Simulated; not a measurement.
# GeZr2Se2, PBE: a self-consistent calculation at fixed positions

Program: an electronic-structure code (development build), plane waves with its own PAW datasets. The cell is a crystal's, with a point defect. It was generated, and needn't be a real material.

## Input

Lengths are in Å, energies in eV and positions fractional. Keys for the starting density, mixing and convergence are left out.

```yaml
crystal:
  lattice:
    - [3.731202, 0.016762, -0.012036]
    - [0.016762, 3.708867, -0.00315]
    - [-0.026878, -0.007035, 8.25441]
  atoms:
    - { symbol: Ge, position: [0.954087, 0.911372, 0.009301] }
    - { symbol: Zr, position: [0.027578, 0.51809, 0.316623] }
    - { symbol: Zr, position: [0.487385, 0.964796, 0.718975] }
    - { symbol: Se, position: [0.953965, 0.545235, 0.614081] }
    - { symbol: Se, position: [0.471196, 0.002052, 0.414575] }
kpoints:
  mp_grid: { grid: [5, 5, 2], shift: [0.0, 0.0, 0.5] }
magnetization:
  spin_polarized: false
scf:
  occupations: { method: fermi_dirac }
  lower_state_search: "off"
hamiltonian:
  pseudopotentials: { kind: paw }
  xc: pbe
basis:
  ecutwfc: 420
```

## Result

- Free energy: -23603.1295 eV per cell, -4720.6259 eV per atom (its zero depends on the PAW datasets)
- Energy extrapolated to zero smearing: -23603.0552 eV per cell
- Valence electrons: 70
- k-points at the start of the run: 25
- Spin: not polarised

Electrons near each atom are the smooth valence density's integral over a sphere (radii in Å: Ge 1.40, Zr 1.40, Se 1.40). The spheres may overlap, only waves up to 11 Å⁻¹ are summed, and the values aren't ionic charges.

| Atom | Electrons |
|---|---|
| Ge 1 | 12.66 |
| Zr 2 | 10.12 |
| Zr 3 | 10.13 |
| Se 4 | 15.46 |
| Se 5 | 15.43 |

Long-wave Fourier components of the smooth valence density, as its integral over the cell times exp(-iG·r), in electrons:

| h k l | d, Å | Re | Im |
|---|---|---|---|
| 0 0 1 | 8.254 | -17.5 | 2.14 |
| 0 0 2 | 4.127 | 6.51 | 0.12 |
| 1 0 0 | 3.731 | 9.98 | 2.53 |
| 0 1 0 | 3.709 | 9.57 | 11.5 |
| 1 0 -1 | 3.408 | 13.6 | 2.75 |
| 1 0 1 | 3.392 | 6.18 | 2.92 |
| 0 1 -1 | 3.385 | 11.2 | 3.88 |
| 0 1 1 | 3.381 | 5.89 | 1.07 |
| 1 0 -2 | 2.777 | 1.09 | 16.8 |
| 0 1 -2 | 2.761 | 6.25 | -8.42 |
| 1 0 2 | 2.759 | 11.9 | -10.6 |
| 0 1 2 | 2.756 | 13.5 | 15.6 |
| 0 0 3 | 2.751 | 23.0 | -6.07 |
| 1 1 0 | 2.642 | -23.5 | 4.92 |

This state isn't known to be the ground state.
